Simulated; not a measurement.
# Tl2Sn2, a composed functional: a self-consistent calculation at fixed positions

Program: an electronic-structure code (development build), plane waves with its own PAW datasets. The cell matches entry 1539744 of the Crystallography Open Database, at 0.979 times its volume per atom.

## Input

Lengths are in Å, energies in eV and positions fractional. Keys for the starting density, mixing and convergence are left out.

```yaml
crystal:
  lattice:
    - [5.075093, 0.0, 0.0]
    - [0.0, 5.075093, 0.0]
    - [0.0, 0.0, 4.343414]
  atoms:
    - { symbol: Tl, position: [0.5, 0.5, 0.0] }
    - { symbol: Sn, position: [0.0, 0.5, 0.5] }
    - { symbol: Sn, position: [0.5, 0.0, 0.5] }
    - { symbol: Tl, position: [0.0, 0.0, 0.0] }
kpoints:
  mp_grid: { grid: [4, 4, 4], shift: [0.5, 0.5, 0.5] }
magnetization:
  spin_polarized: false
scf:
  occupations: { method: fermi_dirac }
  lower_state_search: "off"
hamiltonian:
  pseudopotentials: { kind: paw }
  xc: { exchange: pbe, correlation: lyp }
basis:
  ecutwfc: 420
```

## Result

- Free energy: -34898.6464 eV per cell, -8724.6616 eV per atom (its zero depends on the PAW datasets)
- Energy extrapolated to zero smearing: -34898.6054 eV per cell
- Valence electrons: 54
- k-points at the start of the run: 6
- Spin: not polarised

Electrons near each atom are the smooth valence density's integral over a sphere (radii in Å: Tl 1.40, Sn 1.40). The spheres may overlap, only waves up to 11 Å⁻¹ are summed, and the values aren't ionic charges.

| Atom | Electrons |
|---|---|
| Tl 1 | 11.30 |
| Sn 2 | 12.15 |
| Sn 3 | 12.15 |
| Tl 4 | 11.30 |

Long-wave Fourier components of the smooth valence density, as its integral over the cell times exp(-iG·r), in electrons:

| h k l | d, Å | Re | Im |
|---|---|---|---|
| 0 0 1 | 4.343 | -2.19 | 0.00 |
| 1 1 0 | 3.589 | -2.31 | 0.00 |
| 1 -1 0 | 3.589 | -2.31 | 0.00 |
| 1 1 1 | 2.767 | 27.7 | 0.00 |
| 1 1 -1 | 2.767 | 27.7 | 0.00 |
| 1 -1 1 | 2.767 | 27.7 | 0.00 |
| 1 -1 -1 | 2.767 | 27.7 | 0.00 |
| 0 2 0 | 2.538 | 25.1 | 0.00 |
| 2 0 0 | 2.538 | 25.1 | 0.00 |
| 0 2 1 | 2.191 | -2.75 | 0.00 |
| 0 2 -1 | 2.191 | -2.75 | 0.00 |
| 2 0 1 | 2.191 | -2.75 | 0.00 |
| 2 0 -1 | 2.191 | -2.75 | 0.00 |
| 0 0 2 | 2.172 | 20.3 | 0.00 |

This state isn't known to be the ground state.
